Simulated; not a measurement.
# Ni4Si2P8, PBEsol: a self-consistent calculation at fixed positions

Program: an electronic-structure code (development build), plane waves with its own PAW datasets. The cell is a known structure type with other elements put in, at an estimated volume. It was generated, and needn't be a real material.

## Input

Lengths are in Å, energies in eV and positions fractional. Keys for the starting density, mixing and convergence are left out.

```yaml
crystal:
  lattice:
    - [0.0, 4.706839, 4.706839]
    - [4.706839, 0.0, 4.706839]
    - [4.706839, 4.706839, 0.0]
  atoms:
    - { symbol: Ni, position: [0.625, 0.625, 0.625] }
    - { symbol: Ni, position: [0.125, 0.625, 0.625] }
    - { symbol: Ni, position: [0.625, 0.625, 0.125] }
    - { symbol: Ni, position: [0.625, 0.125, 0.625] }
    - { symbol: Si, position: [0.0, 0.0, 0.0] }
    - { symbol: Si, position: [0.25, 0.25, 0.25] }
    - { symbol: P, position: [0.368, 0.368, 0.368] }
    - { symbol: P, position: [0.354, 0.882, 0.882] }
    - { symbol: P, position: [0.368, 0.368, 0.896] }
    - { symbol: P, position: [0.882, 0.354, 0.882] }
    - { symbol: P, position: [0.896, 0.368, 0.368] }
    - { symbol: P, position: [0.882, 0.882, 0.882] }
    - { symbol: P, position: [0.368, 0.896, 0.368] }
    - { symbol: P, position: [0.882, 0.882, 0.354] }
kpoints:
  mp_grid: { grid: [4, 4, 4], shift: [0.0, 0.0, 0.0] }
magnetization:
  spin_polarized: false
scf:
  occupations: { method: gaussian, width: 0.0339 }
  lower_state_search: "off"
hamiltonian:
  pseudopotentials: { kind: paw }
  xc: pbesol
basis:
  ecutwfc: 420
```

## Result

- Free energy: -30375.8489 eV per cell, -2169.7035 eV per atom (its zero depends on the PAW datasets)
- Energy extrapolated to zero smearing: -30375.8442 eV per cell
- Valence electrons: 120
- k-points at the start of the run: 8
- Spin: not polarised

Electrons near each atom are the smooth valence density's integral over a sphere (radii in Å: Ni 1.38, Si 1.40, P 1.39). The spheres may overlap, only waves up to 11 Å⁻¹ are summed, and the values aren't ionic charges.

| Atom | Electrons |
|---|---|
| Ni 1 | 17.72 |
| Ni 2 | 17.72 |
| Ni 3 | 17.72 |
| Ni 4 | 17.72 |
| Si 5 | 5.46 |
| Si 6 | 5.46 |
| P 7 | 4.75 |
| P 8 | 4.75 |
| P 9 | 4.75 |
| P 10 | 4.75 |
| P 11 | 4.75 |
| P 12 | 4.75 |
| P 13 | 4.75 |
| P 14 | 4.75 |

Long-wave Fourier components of the smooth valence density, as its integral over the cell times exp(-iG·r), in electrons:

| h k l | d, Å | Re | Im |
|---|---|---|---|
| 0 0 1 | 5.435 | -19.0 | 19.0 |
| 0 1 0 | 5.435 | -19.0 | 19.0 |
| 1 0 0 | 5.435 | -19.0 | 19.0 |
| 1 1 1 | 5.435 | -19.0 | -19.0 |
| 0 1 -1 | 3.328 | 2.99 | 0.00 |
| 1 0 -1 | 3.328 | 2.99 | 0.00 |
| 1 1 2 | 3.328 | 2.99 | 0.00 |
| 1 -1 0 | 3.328 | 2.99 | 0.00 |
| 1 2 1 | 3.328 | 2.99 | 0.00 |
| 2 1 1 | 3.328 | 2.99 | 0.00 |
| 1 1 -1 | 2.838 | 19.9 | -19.9 |
| 1 2 0 | 2.838 | 19.9 | 19.9 |
| 2 1 0 | 2.838 | 19.9 | 19.9 |
| 2 2 1 | 2.838 | 19.9 | -19.9 |

This state isn't known to be the ground state.
